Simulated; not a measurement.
# Yb2Cu2As2, PBE: a self-consistent calculation at fixed positions

Program: an electronic-structure code (development build), plane waves with its own PAW datasets. The cell is a known structure type with other elements put in, at an estimated volume. It was generated, and needn't be a real material.

## Input

Lengths are in Å, energies in eV and positions fractional. Keys for the starting density, mixing and convergence are left out.

```yaml
crystal:
  lattice:
    - [2.1480209, 3.72047591, 0.0]
    - [-2.1480209, 3.72047591, 0.0]
    - [0.0, 0.0, 7.4374576]
  atoms:
    - { symbol: Yb, position: [0.0, 0.0, 0.0], spin: 1, spin_axis: [1.0, 0.0, 0.0] }
    - { symbol: Yb, position: [0.0, 0.0, 0.5], spin: 1, spin_axis: [-0.5, 0.86602, 0.0] }
    - { symbol: Cu, position: [0.3333, 0.3334, 0.25], spin: 1, spin_axis: [-0.49999, -0.86603, 0.0] }
    - { symbol: Cu, position: [0.6666, 0.6667, 0.75], spin: 1, spin_axis: [1.0, 1.0e-05, 0.0] }
    - { symbol: As, position: [0.3333, 0.3334, 0.75] }
    - { symbol: As, position: [0.6666, 0.6667, 0.25] }
kpoints:
  mp_grid: { grid: [5, 5, 3], shift: [0.0, 0.0, 0.5] }
magnetization:
  noncollinear: true
  spin_orbit: false
scf:
  occupations: { method: fermi_dirac, width: 0.0359 }
hamiltonian:
  pseudopotentials: { kind: paw }
  xc: pbe
basis:
  ecutwfc: 420
```

## Result

- Free energy: -50557.3626 eV per cell, -8426.2271 eV per atom (its zero depends on the PAW datasets)
- Energy extrapolated to zero smearing: -50557.3480 eV per cell
- Valence electrons: 116
- k-points at the start of the run: 38
- Spin: spinor wavefunctions, with every site's spin moment under 0.01 μB

Electrons near each atom are the smooth valence density's integral over a sphere (radii in Å: Yb 1.40, Cu 1.40, As 1.40). The spheres may overlap, only waves up to 11 Å⁻¹ are summed, and the values aren't ionic charges.

| Atom | Electrons |
|---|---|
| Yb 1 | 22.05 |
| Yb 2 | 22.05 |
| Cu 3 | 18.56 |
| Cu 4 | 18.56 |
| As 5 | 14.22 |
| As 6 | 14.22 |

Long-wave Fourier components of the smooth valence density, as its integral over the cell times exp(-iG·r), in electrons:

| h k l | d, Å | Re | Im |
|---|---|---|---|
| 0 1 0 | 3.720 | 9.45 | 0.01 |
| 1 0 0 | 3.720 | 9.45 | -0.01 |
| 1 1 0 | 3.720 | 9.46 | 0.00 |
| 0 0 2 | 3.719 | -17.7 | 0.00 |
| 0 1 1 | 3.327 | -7.71 | 0.00 |
| 0 1 -1 | 3.327 | 7.71 | 0.00 |
| 1 0 1 | 3.327 | -7.71 | 0.00 |
| 1 0 -1 | 3.327 | 7.71 | 0.00 |
| 1 1 1 | 3.327 | 7.71 | 0.00 |
| 1 1 -1 | 3.327 | -7.71 | 0.00 |
| 0 1 2 | 2.630 | 53.0 | -0.01 |
| 0 1 -2 | 2.630 | 53.0 | -0.01 |
| 1 0 2 | 2.630 | 53.0 | 0.01 |
| 1 0 -2 | 2.630 | 53.0 | 0.01 |

This state isn't known to be the ground state.
